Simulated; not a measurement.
# GdBiO4Te, r2SCAN: a self-consistent calculation at fixed positions

Program: an electronic-structure code (development build), plane waves with its own PAW datasets. The cell is a crystal's, with a point defect. It was generated, and needn't be a real material.

## Input

Lengths are in Å, energies in eV and positions fractional. Keys for the starting density, mixing and convergence are left out.

```yaml
crystal:
  lattice:
    - [4.113632, -0.040631, -0.050683]
    - [-0.040631, 3.893212, 0.051139]
    - [-0.116568, 0.117618, 9.379078]
  atoms:
    - { symbol: Gd, position: [0.018959, 0.97031, 0.01032] }
    - { symbol: Bi, position: [0.500414, 0.500536, 0.294249] }
    - { symbol: O, position: [0.508937, 0.98074, 0.835164] }
    - { symbol: O, position: [0.011962, 0.503409, 0.846788] }
    - { symbol: O, position: [0.48854, 0.935179, 0.160141] }
    - { symbol: O, position: [0.99614, 0.567016, 0.171651] }
    - { symbol: Te, position: [0.022786, 0.986106, 0.510403] }
kpoints:
  mp_grid: { grid: [5, 5, 2], shift: [0.5, 0.0, 0.0] }
magnetization:
  spin_polarized: false
scf:
  occupations: { method: fermi_dirac }
  lower_state_search: standard
hamiltonian:
  pseudopotentials: { kind: paw }
  xc: r2scan
total_charge: -1
basis:
  ecutwfc: 500
```

## Result

- Free energy: -31007.3201 eV per cell, -4429.6172 eV per atom (its zero depends on the PAW datasets)
- Energy extrapolated to zero smearing: -31007.1891 eV per cell
- Valence electrons: 74
- k-points at the start of the run: 26
- Spin: not polarised

Electrons near each atom are the smooth valence density's integral over a sphere (radii in Å: Gd 1.40, Bi 1.40, O 0.95, Te 1.40). The spheres may overlap, only waves up to 11 Å⁻¹ are summed, and the values aren't ionic charges.

| Atom | Electrons |
|---|---|
| Gd 1 | 15.75 |
| Bi 2 | 12.73 |
| O 3 | 5.32 |
| O 4 | 5.37 |
| O 5 | 5.71 |
| O 6 | 5.69 |
| Te 7 | 13.99 |

Long-wave Fourier components of the smooth valence density, as its integral over the cell times exp(-iG·r), in electrons:

| h k l | d, Å | Re | Im |
|---|---|---|---|
| 0 0 1 | 9.375 | 10.2 | -13.5 |
| 0 0 2 | 4.687 | 6.82 | 2.83 |
| 1 0 0 | 4.112 | 14.3 | -3.52 |
| 0 1 0 | 3.892 | 13.9 | 8.21 |
| 1 0 -1 | 3.800 | 4.01 | -8.77 |
| 1 0 1 | 3.732 | 3.75 | 8.48 |
| 0 1 1 | 3.627 | 6.54 | 12.8 |
| 0 1 -1 | 3.562 | 0.54 | -5.26 |
| 1 0 -2 | 3.129 | 27.6 | 3.81 |
| 0 0 3 | 3.125 | -11.0 | 6.24 |
| 1 0 2 | 3.054 | 26.1 | -8.79 |
| 0 1 2 | 3.032 | 29.3 | -6.74 |
| 0 1 -2 | 2.958 | 22.7 | 7.92 |
| 1 -1 0 | 2.855 | 9.05 | -4.55 |

This state isn't known to be the ground state.
